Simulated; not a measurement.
# Al8Si8Na8, PBE: a self-consistent calculation at fixed positions

Program: an electronic-structure code (development build), plane waves with its own PAW datasets. The cell is a crystal's, with a point defect. It was generated, and needn't be a real material.

## Input

Lengths are in Å, energies in eV and positions fractional. Keys for the starting density, mixing and convergence are left out.

```yaml
crystal:
  lattice:
    - [8.492107, -0.051489, -0.071831]
    - [-0.051489, 8.374644, 0.08242]
    - [4.181961, 0.047796, 7.701865]
  atoms:
    - { symbol: Al, position: [0.367473, 0.135703, 0.005974] }
    - { symbol: Al, position: [0.373522, 0.618779, 0.01716] }
    - { symbol: Al, position: [0.874848, 0.117795, 0.002547] }
    - { symbol: Al, position: [0.890539, 0.628044, 0.991014] }
    - { symbol: Al, position: [0.113765, 0.367246, 0.009165] }
    - { symbol: Al, position: [0.133829, 0.882276, 0.999486] }
    - { symbol: Al, position: [0.623567, 0.373162, 0.003736] }
    - { symbol: Al, position: [0.614395, 0.871758, 0.00376] }
    - { symbol: Si, position: [0.028095, 0.125799, 0.226674] }
    - { symbol: Si, position: [0.014703, 0.622596, 0.222193] }
    - { symbol: Si, position: [0.514535, 0.120999, 0.222938] }
    - { symbol: Si, position: [0.50864, 0.621444, 0.220155] }
    - { symbol: Na, position: [0.478499, 0.372132, 0.775675] }
    - { symbol: Si, position: [0.48665, 0.874622, 0.760658] }
    - { symbol: Si, position: [0.967409, 0.367578, 0.779075] }
    - { symbol: Si, position: [0.980828, 0.870832, 0.787265] }
    - { symbol: Na, position: [0.310887, 0.125987, 0.616751] }
    - { symbol: Na, position: [0.322113, 0.631154, 0.631506] }
    - { symbol: Na, position: [0.803624, 0.117392, 0.629556] }
    - { symbol: Na, position: [0.818889, 0.626852, 0.625967] }
    - { symbol: Na, position: [0.189523, 0.361135, 0.372798] }
    - { symbol: Na, position: [0.185269, 0.866538, 0.382746] }
    - { symbol: Na, position: [0.687769, 0.381513, 0.374128] }
    - { symbol: Si, position: [0.682002, 0.881505, 0.379121] }
kpoints:
  mp_grid: { grid: [3, 2, 3], shift: [0.5, 0.5, 0.0] }
magnetization:
  spin_polarized: false
scf:
  occupations: { method: fermi_dirac }
  lower_state_search: "off"
hamiltonian:
  pseudopotentials: { kind: paw }
  xc: pbe
basis:
  ecutwfc: 420
```

## Result

- Free energy: -21274.8014 eV per cell, -886.4501 eV per atom (its zero depends on the PAW datasets)
- Energy extrapolated to zero smearing: -21274.6980 eV per cell
- Valence electrons: 128
- k-points at the start of the run: 9
- Spin: not polarised

Electrons near each atom are the smooth valence density's integral over a sphere (radii in Å: Al 1.40, Si 1.40, Na 1.40). The spheres may overlap, only waves up to 11 Å⁻¹ are summed, and the values aren't ionic charges.

| Atom | Electrons |
|---|---|
| Al 1 | 1.97 |
| Al 2 | 1.97 |
| Al 3 | 1.92 |
| Al 4 | 1.94 |
| Al 5 | 1.96 |
| Al 6 | 1.93 |
| Al 7 | 1.98 |
| Al 8 | 1.92 |
| Si 9 | 3.13 |
| Si 10 | 3.09 |
| Si 11 | 3.11 |
| Si 12 | 3.13 |
| Na 13 | 8.52 |
| Si 14 | 3.03 |
| Si 15 | 3.11 |
| Si 16 | 3.18 |
| Na 17 | 8.24 |
| Na 18 | 8.24 |
| Na 19 | 8.25 |
| Na 20 | 8.24 |
| Na 21 | 8.25 |
| Na 22 | 8.23 |
| Na 23 | 8.25 |
| Si 24 | 2.69 |

Long-wave Fourier components of the smooth valence density, as the integral over the cell of the density times exp(-iG·r), in electrons:

| h k l | d, Å | Re | Im |
|---|---|---|---|
| 0 1 0 | 8.373 | -6.36 | -7.05 |
| 0 0 1 | 7.736 | -19.9 | 8.48 |
| 1 0 0 | 7.496 | -3.63 | -5.65 |
| 1 0 1 | 7.392 | -5.14 | -3.08 |
| 0 1 1 | 5.737 | 0.80 | 1.00 |
| 1 -1 0 | 5.641 | 2.68 | -8.32 |
| 0 1 -1 | 5.628 | 0.90 | 1.70 |
| 1 -1 1 | 5.545 | 1.48 | 8.04 |
| 1 1 1 | 5.538 | -8.24 | 3.14 |
| 1 1 0 | 5.531 | 7.40 | 1.94 |
| 1 0 -1 | 4.441 | 2.14 | 9.94 |
| 1 0 2 | 4.376 | 9.96 | 1.44 |
| 2 0 1 | 4.245 | -2.09 | 0.00 |
| 0 2 0 | 4.186 | -1.88 | -0.20 |

This state isn't known to be the ground state.
